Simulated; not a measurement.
# As4H12, r2SCAN: a self-consistent calculation at fixed positions

Program: an electronic-structure code (development build), plane waves with its own PAW datasets. The cell is a slab in vacuum. It was generated, and needn't be a real material.

## Input

Lengths are in Å, energies in eV and positions fractional. Keys for the starting density, mixing and convergence are left out.

```yaml
crystal:
  lattice:
    - [6.296709, 0.0, 0.0]
    - [-0.077382, 6.2295, 0.0]
    - [0.0, 0.0, 20.53875898]
  atoms:
    - { symbol: As, position: [0.247294, 0.240094, 0.60850376] }
    - { symbol: As, position: [0.748526, 0.741975, 0.60506762] }
    - { symbol: As, position: [0.740385, 0.245357, 0.45107099] }
    - { symbol: As, position: [0.247377, 0.756247, 0.45366882] }
    - { symbol: H, position: [0.487126, 0.989217, 0.58560088] }
    - { symbol: H, position: [0.68256, 0.485488, 0.52764349] }
    - { symbol: H, position: [0.502509, 0.988098, 0.47220174] }
    - { symbol: H, position: [0.308261, 0.482992, 0.52878467] }
    - { symbol: H, position: [0.19223, 0.492014, 0.53076045] }
    - { symbol: H, position: [0.002876, 0.684644, 0.37403638] }
    - { symbol: H, position: [0.818523, 0.492557, 0.53111147] }
    - { symbol: H, position: [0.004969, 0.32402, 0.37523236] }
    - { symbol: H, position: [0.497124, 0.982764, 0.62990333] }
    - { symbol: H, position: [0.9989, 0.184073, 0.37435186] }
    - { symbol: H, position: [0.502849, 0.996989, 0.43204931] }
    - { symbol: H, position: [0.993904, 0.815198, 0.37009668] }
kpoints:
  mp_grid: { grid: [3, 3, 1], shift: [0.5, 0.0, 0.0] }
magnetization:
  spin_polarized: false
scf:
  occupations: { method: fermi_dirac }
hamiltonian:
  pseudopotentials: { kind: paw }
  xc: r2scan
basis:
  ecutwfc: 500
efield:
  axis: 3
  dipole_correction: true
```

## Result

- Free energy: -19633.4742 eV per cell, -1227.0921 eV per atom (its zero depends on the PAW datasets)
- Energy extrapolated to zero smearing: -19633.2874 eV per cell
- Valence electrons: 72
- k-points at the start of the run: 5
- Spin: not polarised

Electrons near each atom are the smooth valence density's integral over a sphere (radii in Å: As 1.40, H 0.66). The spheres may overlap, only waves up to 11 Å⁻¹ are summed, and the values aren't ionic charges.

| Atom | Electrons |
|---|---|
| As 1 | 13.52 |
| As 2 | 13.53 |
| As 3 | 13.59 |
| As 4 | 13.57 |
| H 5 | 0.62 |
| H 6 | 0.67 |
| H 7 | 0.70 |
| H 8 | 0.78 |
| H 9 | 0.78 |
| H 10 | 0.72 |
| H 11 | 0.67 |
| H 12 | 0.68 |
| H 13 | 0.63 |
| H 14 | 0.68 |
| H 15 | 0.70 |
| H 16 | 0.72 |

Long-wave Fourier components of the smooth valence density, as its integral over the cell times exp(-iG·r), in electrons:

| h k l | d, Å | Re | Im |
|---|---|---|---|
| 0 0 1 | 20.539 | -61.7 | 8.28 |
| 0 0 2 | 10.269 | 35.7 | -10.1 |
| 0 0 3 | 6.846 | -6.13 | 2.86 |
| 1 0 0 | 6.296 | -0.46 | -0.12 |
| 0 1 0 | 6.229 | 0.97 | 0.01 |
| 1 0 1 | 6.020 | 1.48 | -2.71 |
| 1 0 -1 | 6.020 | 0.51 | 2.70 |
| 0 1 1 | 5.961 | -0.53 | -0.40 |
| 0 1 -1 | 5.961 | -0.55 | 0.03 |
| 1 0 2 | 5.368 | -2.69 | 3.69 |
| 1 0 -2 | 5.368 | -1.56 | -3.23 |
| 0 1 2 | 5.326 | -0.30 | 1.40 |
| 0 1 -2 | 5.326 | -0.77 | -0.22 |
| 0 0 4 | 5.135 | -15.1 | 10.9 |

This state isn't known to be the ground state.
